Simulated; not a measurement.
# Ge2Cd2Ba, PBE: a self-consistent calculation at fixed positions

Program: an electronic-structure code (development build), plane waves with its own PAW datasets. The cell is strained, with displaced atoms. It was generated, and needn't be a real material.

## Input

Lengths are in Å, energies in eV and positions fractional. Keys for the starting density, mixing and convergence are left out.

```yaml
crystal:
  lattice:
    - [-0.058222, 4.839577, 0.003611]
    - [4.711692, -0.058222, -0.147872]
    - [2.507545, 2.386262, -5.536108]
  atoms:
    - { symbol: Ge, position: [0.392751, 0.383821, 0.236913] }
    - { symbol: Ge, position: [0.594249, 0.627886, 0.747781] }
    - { symbol: Cd, position: [0.757503, 0.269021, 0.469257] }
    - { symbol: Cd, position: [0.245653, 0.778569, 0.505847] }
    - { symbol: Ba, position: [0.010092, 0.966962, 0.033114] }
kpoints:
  mp_grid: { grid: [4, 4, 4], shift: [0.0, 0.5, 0.0] }
magnetization:
  spin_polarized: false
scf:
  occupations: { method: fermi_dirac }
  lower_state_search: "off"
hamiltonian:
  pseudopotentials: { kind: paw }
  xc: pbe
basis:
  ecutwfc: 420
```

## Result

- Free energy: -31049.7504 eV per cell, -6209.9501 eV per atom (its zero depends on the PAW datasets)
- Energy extrapolated to zero smearing: -31049.7276 eV per cell
- Valence electrons: 78
- k-points at the start of the run: 32
- Spin: not polarised

Electrons near each atom are the smooth valence density's integral over a sphere (radii in Å: Ge 1.40, Cd 1.40, Ba 1.40). The spheres may overlap, only waves up to 11 Å⁻¹ are summed, and the values aren't ionic charges.

| Atom | Electrons |
|---|---|
| Ge 1 | 12.96 |
| Ge 2 | 12.91 |
| Cd 3 | 18.83 |
| Cd 4 | 18.85 |
| Ba 5 | 7.39 |

Long-wave Fourier components of the smooth valence density, as its integral over the cell times exp(-iG·r), in electrons:

| h k l | d, Å | Re | Im |
|---|---|---|---|
| 0 0 1 | 5.456 | -27.0 | -4.11 |
| 0 1 1 | 4.424 | -15.6 | 0.14 |
| 1 0 0 | 4.424 | -11.7 | -1.14 |
| 1 0 1 | 4.423 | -6.20 | -2.68 |
| 0 1 0 | 4.221 | -10.1 | 1.61 |
| 1 -1 0 | 3.414 | -4.29 | -3.59 |
| 1 1 1 | 3.332 | -4.26 | 3.12 |
| 0 1 2 | 2.971 | 23.1 | 0.12 |
| 1 -1 -1 | 2.957 | 32.7 | 1.51 |
| 1 0 -1 | 2.908 | 9.94 | 0.74 |
| 1 0 2 | 2.907 | 12.3 | -0.21 |
| 1 1 2 | 2.903 | 26.8 | -1.13 |
| 1 -1 1 | 2.835 | 26.0 | 3.96 |
| 0 1 -1 | 2.792 | 17.2 | -0.38 |

This state isn't known to be the ground state.
